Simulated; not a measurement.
# Ag4In2Gd2, PBE: a self-consistent calculation at fixed positions

Program: an electronic-structure code (development build), plane waves with its own PAW datasets. The cell is a crystal's, with a point defect. It was generated, and needn't be a real material.

## Input

Lengths are in Å, energies in eV and positions fractional. Keys for the starting density, mixing and convergence are left out.

```yaml
crystal:
  lattice:
    - [-3.492744, -0.025332, 3.455792]
    - [3.49072, -0.049879, 3.453767]
    - [-0.024547, 6.931232, -0.075211]
  atoms:
    - { symbol: Ag, position: [0.998519, 0.50993, 0.252356] }
    - { symbol: In, position: [0.49382, 0.011, 0.742811] }
    - { symbol: Ag, position: [0.017069, 0.467024, 0.75307] }
    - { symbol: Ag, position: [0.480589, 0.002265, 0.264054] }
    - { symbol: Gd, position: [0.019538, 0.016529, 0.989053] }
    - { symbol: Gd, position: [0.498486, 0.480893, 0.494375] }
    - { symbol: Ag, position: [0.01451, 0.02071, 0.49934] }
    - { symbol: In, position: [0.500536, 0.483924, 0.003442] }
kpoints:
  mp_grid: { grid: [4, 4, 3], shift: [0.0, 0.5, 0.0] }
magnetization:
  spin_polarized: false
scf:
  occupations: { method: fermi_dirac }
  lower_state_search: "off"
hamiltonian:
  pseudopotentials: { kind: paw }
  xc: pbe
basis:
  ecutwfc: 420
```

## Result

- Free energy: -60209.9541 eV per cell, -7526.2443 eV per atom (its zero depends on the PAW datasets)
- Energy extrapolated to zero smearing: -60209.0772 eV per cell
- Valence electrons: 138
- k-points at the start of the run: 24
- Spin: not polarised

Electrons near each atom are the smooth valence density's integral over a sphere (radii in Å: Ag 1.40, In 1.40, Gd 1.40). The spheres may overlap, only waves up to 11 Å⁻¹ are summed, and the values aren't ionic charges.

| Atom | Electrons |
|---|---|
| Ag 1 | 18.11 |
| In 2 | 11.65 |
| Ag 3 | 18.17 |
| Ag 4 | 18.14 |
| Gd 5 | 15.95 |
| Gd 6 | 15.96 |
| Ag 7 | 18.08 |
| In 8 | 11.52 |

Long-wave Fourier components of the smooth valence density, as its integral over the cell times exp(-iG·r), in electrons:

| h k l | d, Å | Re | Im |
|---|---|---|---|
| 0 0 1 | 6.930 | -7.97 | -5.67 |
| 1 0 0 | 4.913 | 11.5 | -7.28 |
| 0 1 0 | 4.910 | 0.30 | -9.61 |
| 0 1 -1 | 4.045 | -4.78 | 4.99 |
| 1 0 -1 | 4.028 | 2.86 | -6.78 |
| 1 0 1 | 3.988 | 3.60 | 6.91 |
| 0 1 1 | 3.968 | 4.08 | -2.61 |
| 1 -1 0 | 3.492 | -3.44 | -1.38 |
| 0 0 2 | 3.465 | -4.11 | 4.82 |
| 1 1 0 | 3.454 | -4.84 | -5.23 |
| 1 -1 1 | 3.127 | -9.65 | 5.78 |
| 1 1 -1 | 3.119 | -4.26 | -5.41 |
| 1 -1 -1 | 3.109 | 2.19 | -5.85 |
| 1 1 1 | 3.065 | -3.07 | 5.03 |

This state isn't known to be the ground state.
